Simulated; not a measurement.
# Ge3Rh3Sm3, r2SCAN: a self-consistent calculation at fixed positions

Program: an electronic-structure code (development build), plane waves with its own PAW datasets. The cell is a known structure type with other elements put in, at an estimated volume. It was generated, and needn't be a real material.

## Input

Lengths are in Å, energies in eV and positions fractional. Keys for the starting density, mixing and convergence are left out.

```yaml
crystal:
  lattice:
    - [3.637264, 6.299922, 0.0]
    - [-3.637264, 6.299922, 0.0]
    - [0.0, 0.0, 3.850919]
  atoms:
    - { symbol: Ge, position: [0.74758, 0.25242, 0.0] }
    - { symbol: Ge, position: [0.25242, 0.0, 0.0] }
    - { symbol: Ge, position: [0.0, 0.74758, 0.0] }
    - { symbol: Rh, position: [0.0, 0.0, 0.5] }
    - { symbol: Rh, position: [0.3333, 0.3334, 0.0] }
    - { symbol: Rh, position: [0.6667, 0.6666, 0.0] }
    - { symbol: Sm, position: [0.40915, 0.59085, 0.5] }
    - { symbol: Sm, position: [0.59085, 0.0, 0.5] }
    - { symbol: Sm, position: [0.0, 0.40915, 0.5] }
kpoints:
  mp_grid: { grid: [3, 3, 5], shift: [0.0, 0.0, 0.5] }
magnetization:
  spin_polarized: false
scf:
  occupations: { method: fermi_dirac }
  lower_state_search: standard
hamiltonian:
  pseudopotentials: { kind: paw }
  xc: r2scan
basis:
  ecutwfc: 500
```

## Result

- Free energy: -56921.6341 eV per cell, -6324.6260 eV per atom (its zero depends on the PAW datasets)
- Energy extrapolated to zero smearing: -56921.3517 eV per cell
- Valence electrons: 141
- k-points at the start of the run: 23 (the crystal's symmetry wasn't imposed)
- Spin: not polarised

Electrons near each atom are the smooth valence density's integral over a sphere (radii in Å: Ge 1.40, Rh 1.40, Sm 1.40). The spheres may overlap, only waves up to 11 Å⁻¹ are summed, and the values aren't ionic charges.

| Atom | Electrons |
|---|---|
| Ge 1 | 12.98 |
| Ge 2 | 12.97 |
| Ge 3 | 12.98 |
| Rh 4 | 16.39 |
| Rh 5 | 16.37 |
| Rh 6 | 16.37 |
| Sm 7 | 13.81 |
| Sm 8 | 13.81 |
| Sm 9 | 13.81 |

Long-wave Fourier components of the smooth valence density, as the integral over the cell of the density times exp(-iG·r), in electrons:

| h k l | d, Å | Re | Im |
|---|---|---|---|
| 0 1 0 | 6.300 | 3.02 | 0.00 |
| 1 0 0 | 6.300 | 3.04 | 0.00 |
| 1 1 0 | 6.300 | 3.04 | 0.00 |
| 0 0 1 | 3.851 | 13.8 | 0.00 |
| 1 -1 0 | 3.637 | 13.1 | -1.36 |
| 1 2 0 | 3.637 | 13.1 | -1.36 |
| 2 1 0 | 3.637 | 13.1 | 1.36 |
| 0 1 1 | 3.286 | -6.94 | 0.00 |
| 0 1 -1 | 3.286 | -6.94 | 0.00 |
| 1 0 1 | 3.286 | -6.92 | 0.00 |
| 1 0 -1 | 3.286 | -6.92 | 0.00 |
| 1 1 1 | 3.286 | -6.92 | 0.00 |
| 1 1 -1 | 3.286 | -6.92 | 0.00 |
| 0 2 0 | 3.150 | 6.63 | 0.00 |

This state isn't known to be the ground state. Spin polarisation was switched off, and a magnetic state may lie much lower.
